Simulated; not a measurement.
# Ga10Cd5S20, a composed functional: a self-consistent calculation at fixed positions

Program: an electronic-structure code (development build), plane waves with its own PAW datasets. The cell is a slab in vacuum. It was generated, and needn't be a real material.

## Input

Lengths are in Å, energies in eV and positions fractional. Keys for the starting density, mixing and convergence are left out.

```yaml
crystal:
  lattice:
    - [5.773051, 0.0, 0.0]
    - [-2.952813, 5.93881, 0.0]
    - [0.0, 0.0, 40.62884567]
  atoms:
    - { symbol: Ga, position: [0.496224, 0.094548, 0.21414433] }
    - { symbol: Ga, position: [0.821006, 0.550743, 0.34783295] }
    - { symbol: Ga, position: [0.065353, 0.087036, 0.4655628] }
    - { symbol: Ga, position: [0.301951, 0.540354, 0.58847824] }
    - { symbol: Ga, position: [0.583813, 0.079624, 0.70870324] }
    - { symbol: Ga, position: [0.894655, 0.763356, 0.24817429] }
    - { symbol: Ga, position: [0.110413, 0.203401, 0.37642246] }
    - { symbol: Ga, position: [0.402346, 0.680663, 0.49594419] }
    - { symbol: Ga, position: [0.636308, 0.168755, 0.62131274] }
    - { symbol: Ga, position: [0.790225, 0.588895, 0.74401974] }
    - { symbol: Cd, position: [0.155531, 0.358162, 0.27546236] }
    - { symbol: Cd, position: [0.47042, 0.849153, 0.41044015] }
    - { symbol: Cd, position: [0.733852, 0.346376, 0.52759811] }
    - { symbol: Cd, position: [0.976359, 0.776344, 0.6445266] }
    - { symbol: Cd, position: [0.209139, 0.233403, 0.77732716] }
    - { symbol: S, position: [0.063319, 0.758766, 0.20921097] }
    - { symbol: S, position: [0.451372, 0.276999, 0.33215969] }
    - { symbol: S, position: [0.673557, 0.711378, 0.44953572] }
    - { symbol: S, position: [0.914366, 0.17642, 0.57789599] }
    - { symbol: S, position: [0.232234, 0.670987, 0.69865347] }
    - { symbol: S, position: [0.431157, 0.406733, 0.23290477] }
    - { symbol: S, position: [0.730889, 0.903776, 0.35199736] }
    - { symbol: S, position: [0.014566, 0.407743, 0.47649362] }
    - { symbol: S, position: [0.19994, 0.813407, 0.60517881] }
    - { symbol: S, position: [0.527037, 0.332871, 0.72085404] }
    - { symbol: S, position: [0.744224, 0.042181, 0.2587399] }
    - { symbol: S, position: [0.010985, 0.501934, 0.39759659] }
    - { symbol: S, position: [0.23719, 0.971543, 0.51493234] }
    - { symbol: S, position: [0.47774, 0.440231, 0.63764985] }
    - { symbol: S, position: [0.719214, 0.916356, 0.76499157] }
    - { symbol: S, position: [0.091095, 0.714601, 0.29168036] }
    - { symbol: S, position: [0.336496, 0.153512, 0.41576237] }
    - { symbol: S, position: [0.631075, 0.640659, 0.54703029] }
    - { symbol: S, position: [0.926235, 0.147874, 0.67049836] }
    - { symbol: S, position: [0.109838, 0.596307, 0.79078904] }
kpoints:
  mp_grid: { grid: [4, 3, 1], shift: [0.5, 0.5, 0.0] }
magnetization:
  spin_polarized: false
scf:
  occupations: { method: fermi_dirac }
  lower_state_search: "off"
hamiltonian:
  pseudopotentials: { kind: paw }
  xc:
    exchange: { pbe: { weight: 1.0, kappa: 0.579, mu: 0.1796 } }
    correlation: pbe
efield:
  axis: 3
  dipole_correction: true
basis:
  ecutwfc: 420
```

## Result

- Free energy: -96561.0895 eV per cell, -2758.8883 eV per atom (its zero depends on the PAW datasets)
- Energy extrapolated to zero smearing: -96561.0100 eV per cell
- Valence electrons: 350
- k-points at the start of the run: 6
- Spin: not polarised

Electrons near each atom are the smooth valence density's integral over a sphere (radii in Å: Ga 1.40, Cd 1.40, S 1.32). The spheres may overlap, only waves up to 11 Å⁻¹ are summed, and the values aren't ionic charges.

| Atom | Electrons |
|---|---|
| Ga 1 | 11.75 |
| Ga 2 | 11.95 |
| Ga 3 | 11.89 |
| Ga 4 | 12.04 |
| Ga 5 | 12.38 |
| Ga 6 | 12.74 |
| Ga 7 | 12.09 |
| Ga 8 | 11.93 |
| Ga 9 | 11.79 |
| Ga 10 | 12.20 |
| Cd 11 | 18.81 |
| Cd 12 | 18.77 |
| Cd 13 | 18.68 |
| Cd 14 | 19.04 |
| Cd 15 | 18.48 |
| S 16 | 5.62 |
| S 17 | 5.25 |
| S 18 | 5.25 |
| S 19 | 5.19 |
| S 20 | 5.04 |
| S 21 | 5.32 |
| S 22 | 5.14 |
| S 23 | 5.31 |
| S 24 | 5.76 |
| S 25 | 5.92 |
| S 26 | 5.26 |
| S 27 | 5.22 |
| S 28 | 5.11 |
| S 29 | 5.17 |
| S 30 | 5.05 |
| S 31 | 5.25 |
| S 32 | 5.37 |
| S 33 | 5.25 |
| S 34 | 5.13 |
| S 35 | 4.99 |

Long-wave Fourier components of the smooth valence density, as the integral over the cell of the density times exp(-iG·r), in electrons:

| h k l | d, Å | Re | Im |
|---|---|---|---|
| 0 0 1 | 40.629 | -169 | 0.41 |
| 0 0 2 | 20.314 | -58.3 | -2.98 |
| 0 0 3 | 13.543 | 21.7 | 1.46 |
| 0 0 4 | 10.157 | 47.1 | 6.58 |
| 0 0 5 | 8.126 | 24.3 | -11.8 |
| 0 0 6 | 6.771 | -41.2 | 4.37 |
| 0 1 0 | 5.939 | -8.24 | -12.0 |
| 0 1 1 | 5.876 | 11.4 | -5.25 |
| 0 1 -1 | 5.876 | 2.59 | 0.88 |
| 0 0 7 | 5.804 | -43.6 | 11.5 |
| 0 1 2 | 5.700 | 4.86 | 12.1 |
| 0 1 -2 | 5.700 | -7.56 | 12.2 |
| 0 1 3 | 5.439 | -0.11 | -13.1 |
| 0 1 -3 | 5.439 | 0.42 | 27.7 |

This state isn't known to be the ground state.
